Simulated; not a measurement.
# Y2O4Cu2, PBE: a self-consistent calculation at fixed positions

Program: an electronic-structure code (development build), plane waves with its own PAW datasets. The cell is a slab in vacuum. It was generated, and needn't be a real material.

## Input

Lengths are in Å, energies in eV and positions fractional. Keys for the starting density, mixing and convergence are left out.

```yaml
crystal:
  lattice:
    - [3.473994, 0.0, 0.0]
    - [1.654171, 3.015008, 0.0]
    - [0.0, 0.0, 23.087266]
  atoms:
    - { symbol: "Y", position: [0.878658, 0.038166, 0.333357] }
    - { symbol: "Y", position: [0.912262, 0.027254, 0.084974] }
    - { symbol: O, position: [0.221938, 0.316621, 0.376813] }
    - { symbol: O, position: [0.586145, 0.692242, 0.136319] }
    - { symbol: O, position: [0.336509, 0.34307, 0.041557] }
    - { symbol: O, position: [0.535648, 0.693005, 0.285343] }
    - { symbol: Cu, position: [0.156729, 0.350419, 0.459185] }
    - { symbol: Cu, position: [0.591854, 0.628821, 0.215548] }
kpoints:
  mp_grid: { grid: [6, 6, 1], shift: [0.5, 0.5, 0.0] }
magnetization:
  spin_polarized: false
scf:
  occupations: { method: fermi_dirac }
  lower_state_search: "off"
hamiltonian:
  pseudopotentials: { kind: paw }
  xc: pbe
basis:
  ecutwfc: 420
```

## Result

- Free energy: -23222.9717 eV per cell, -2902.8715 eV per atom (its zero depends on the PAW datasets)
- Energy extrapolated to zero smearing: -23222.8866 eV per cell
- Valence electrons: 84
- k-points at the start of the run: 18
- Spin: not polarised

Electrons near each atom are the smooth valence density's integral over a sphere (radii in Å: Y 1.40, O 0.95, Cu 1.40). The spheres may overlap, only waves up to 11 Å⁻¹ are summed, and the values aren't ionic charges.

| Atom | Electrons |
|---|---|
| Y 1 | 9.14 |
| Y 2 | 9.15 |
| O 3 | 5.75 |
| O 4 | 5.69 |
| O 5 | 5.65 |
| O 6 | 5.89 |
| Cu 7 | 18.21 |
| Cu 8 | 19.59 |

Long-wave Fourier components of the smooth valence density, as its integral over the cell times exp(-iG·r), in electrons:

| h k l | d, Å | Re | Im |
|---|---|---|---|
| 0 0 1 | 23.087 | -6.15 | -54.1 |
| 0 0 2 | 11.544 | -1.73 | 0.88 |
| 0 0 3 | 7.696 | -7.90 | -14.6 |
| 0 0 4 | 5.772 | 6.81 | 6.19 |
| 0 0 5 | 4.617 | -2.22 | -19.8 |
| 0 0 6 | 3.848 | -3.19 | 0.51 |
| 0 0 7 | 3.298 | -14.5 | -15.3 |
| 1 0 0 | 3.046 | -5.71 | -2.81 |
| 1 0 1 | 3.019 | -5.04 | 26.2 |
| 1 0 -1 | 3.019 | -20.7 | 3.15 |
| 0 1 0 | 3.015 | -15.8 | -2.88 |
| 0 1 1 | 2.990 | 15.3 | 24.1 |
| 0 1 -1 | 2.990 | -2.94 | 4.97 |
| 1 1 0 | 2.974 | -8.94 | -12.7 |

This state isn't known to be the ground state.
